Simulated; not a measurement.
# Nd2O6Co2, PBE: a self-consistent calculation at fixed positions

Program: an electronic-structure code (development build), plane waves with its own PAW datasets. The cell is a known structure type with other elements put in, then strained and with its atoms displaced. It was generated, and needn't be a real material.

## Input

Lengths are in Å, energies in eV and positions fractional. Keys for the starting density, mixing and convergence are left out.

```yaml
crystal:
  lattice:
    - [5.179313, -0.205476, 0.082379]
    - [2.332071, 4.642145, 0.069896]
    - [2.521174, 1.477239, 4.457443]
  atoms:
    - { symbol: Nd, position: [0.216066, 0.312244, 0.228528] }
    - { symbol: Nd, position: [0.805876, 0.73381, 0.781555] }
    - { symbol: O, position: [0.195931, 0.332444, 0.702874] }
    - { symbol: O, position: [0.747752, 0.220223, 0.317014] }
    - { symbol: O, position: [0.315261, 0.705024, 0.205853] }
    - { symbol: O, position: [0.845367, 0.741862, 0.171231] }
    - { symbol: O, position: [0.229683, 0.802678, 0.715385] }
    - { symbol: O, position: [0.719713, 0.230205, 0.792237] }
    - { symbol: Co, position: [0.005471, 0.031076, 0.042774] }
    - { symbol: Co, position: [0.478117, 0.50151, 0.504] }
kpoints:
  mp_grid: { grid: [4, 4, 4], shift: [0.0, 0.0, 0.5] }
magnetization:
  spin_polarized: false
scf:
  occupations: { method: fermi_dirac }
  lower_state_search: "off"
hamiltonian:
  pseudopotentials: { kind: paw }
  xc: pbe
basis:
  ecutwfc: 420
```

## Result

- Free energy: -28319.6195 eV per cell, -2831.9620 eV per atom (its zero depends on the PAW datasets)
- Energy extrapolated to zero smearing: -28319.0705 eV per cell
- Valence electrons: 98
- k-points at the start of the run: 32
- Spin: not polarised

Electrons near each atom are the smooth valence density's integral over a sphere (radii in Å: Nd 1.40, O 0.95, Co 1.39). The spheres may overlap, only waves up to 11 Å⁻¹ are summed, and the values aren't ionic charges.

| Atom | Electrons |
|---|---|
| Nd 1 | 11.64 |
| Nd 2 | 11.72 |
| O 3 | 5.86 |
| O 4 | 5.74 |
| O 5 | 5.75 |
| O 6 | 5.81 |
| O 7 | 5.66 |
| O 8 | 5.62 |
| Co 9 | 18.11 |
| Co 10 | 18.33 |

Long-wave Fourier components of the smooth valence density, as its integral over the cell times exp(-iG·r), in electrons:

| h k l | d, Å | Re | Im |
|---|---|---|---|
| 0 1 0 | 4.444 | -5.86 | -1.68 |
| 1 0 0 | 4.424 | 7.65 | -3.05 |
| 0 0 1 | 4.406 | 3.14 | -2.77 |
| 1 1 1 | 4.168 | -5.03 | -7.10 |
| 1 0 1 | 3.869 | 20.2 | 2.20 |
| 0 1 1 | 3.860 | 18.1 | 1.54 |
| 1 1 0 | 3.606 | 21.2 | 6.37 |
| 1 -1 0 | 2.811 | 24.7 | 6.48 |
| 0 1 -1 | 2.700 | 26.2 | 3.32 |
| 1 0 -1 | 2.688 | 27.2 | 5.60 |
| 1 1 2 | 2.660 | 22.4 | -5.96 |
| 1 2 1 | 2.585 | 22.1 | -5.03 |
| 2 1 1 | 2.580 | 23.2 | -5.53 |
| 1 -1 1 | 2.375 | 7.17 | -4.53 |

This state isn't known to be the ground state.
